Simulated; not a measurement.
# W2Fe2O8, PBE +U: a self-consistent calculation at fixed positions

Program: an electronic-structure code (development build), plane waves with its own PAW datasets. The cell matches entry 9000223 of the Crystallography Open Database, at 0.990 times its volume per atom.

## Input

Lengths are in Å, energies in eV and positions fractional. Keys for the starting density, mixing and convergence are left out.

```yaml
crystal:
  lattice:
    - [4.73748115, 0.0, 0.0]
    - [0.0, 5.70132383, 0.0]
    - [-0.00691734, 0.0, 4.95177916]
  atoms:
    - { symbol: W, position: [0.0, 0.1808, 0.25], spin: 1.0 }
    - { symbol: W, position: [0.0, 0.8192, 0.75], spin: -1.0 }
    - { symbol: Fe, position: [0.5, 0.3215, 0.75], spin: 4.0 }
    - { symbol: Fe, position: [0.5, 0.6785, 0.25], spin: -4.0 }
    - { symbol: O, position: [0.2167, 0.1017, 0.5833] }
    - { symbol: O, position: [0.7833, 0.1017, 0.9167] }
    - { symbol: O, position: [0.7833, 0.8983, 0.4167] }
    - { symbol: O, position: [0.2167, 0.8983, 0.0833] }
    - { symbol: O, position: [0.2583, 0.39, 0.09] }
    - { symbol: O, position: [0.7417, 0.39, 0.41] }
    - { symbol: O, position: [0.7417, 0.61, 0.91] }
    - { symbol: O, position: [0.2583, 0.61, 0.59] }
kpoints:
  mp_grid: { grid: [4, 3, 4], shift: [0.5, 0.0, 0.0] }
magnetization:
  spin_polarized: true
scf:
  occupations: { method: cold, width: 0.1087 }
hamiltonian:
  pseudopotentials: { kind: paw }
  xc: pbe
  hubbard:
    projectors: all-electron-ortho-atomic
    sites: [{ species: Fe, l: d, u_eff: 6.75 }]
basis:
  ecutwfc: 420
```

## Result

- Free energy: -34267.9602 eV per cell, -2855.6633 eV per atom (its zero depends on the PAW datasets)
- Energy extrapolated to zero smearing: -34267.9602 eV per cell
- Valence electrons: 108
- k-points at the start of the run: 24 (the crystal's symmetry wasn't imposed)
- Spin: collinear
- Total spin moment of the cell: about 0.0 μB

Electrons near each atom are the smooth valence density's integral over a sphere (radii in Å: W 1.40, Fe 1.40, O 0.95). The spheres may overlap, only waves up to 11 Å⁻¹ are summed, and the values aren't ionic charges. The spin moments are the program's own, from other spheres that don't overlap.

| Atom | Electrons | Spin moment, μB |
|---|---|---|
| W 1 | 13.02 | 0.01 |
| W 2 | 13.02 | -0.01 |
| Fe 3 | 15.55 | 3.39 |
| Fe 4 | 15.55 | -3.39 |
| O 5 | 5.77 | 0.00 |
| O 6 | 5.77 | 0.00 |
| O 7 | 5.77 | 0.00 |
| O 8 | 5.77 | 0.00 |
| O 9 | 5.73 | 0.01 |
| O 10 | 5.73 | 0.00 |
| O 11 | 5.73 | 0.00 |
| O 12 | 5.73 | -0.01 |

Long-wave Fourier components of the smooth valence density, as the integral over the cell of the density times exp(-iG·r), in electrons:

| h k l | d, Å | Re | Im |
|---|---|---|---|
| 0 1 0 | 5.701 | -2.22 | 0.00 |
| 1 0 0 | 4.737 | -3.36 | 0.01 |
| 0 1 1 | 3.739 | 5.84 | 0.00 |
| 0 1 -1 | 3.739 | -5.84 | 0.00 |
| 1 1 0 | 3.644 | 21.9 | 0.06 |
| 1 -1 0 | 3.644 | 21.9 | 0.06 |
| 1 1 -1 | 2.936 | 30.6 | -0.04 |
| 1 -1 -1 | 2.936 | -30.6 | 0.04 |
| 1 1 1 | 2.933 | -31.7 | 0.03 |
| 1 -1 1 | 2.933 | 31.7 | -0.03 |
| 0 2 0 | 2.851 | -14.2 | 0.00 |
| 0 0 2 | 2.476 | -16.8 | -0.01 |
| 0 2 1 | 2.470 | -8.73 | 0.01 |
| 0 2 -1 | 2.470 | 8.73 | 0.01 |

This state isn't known to be the ground state.
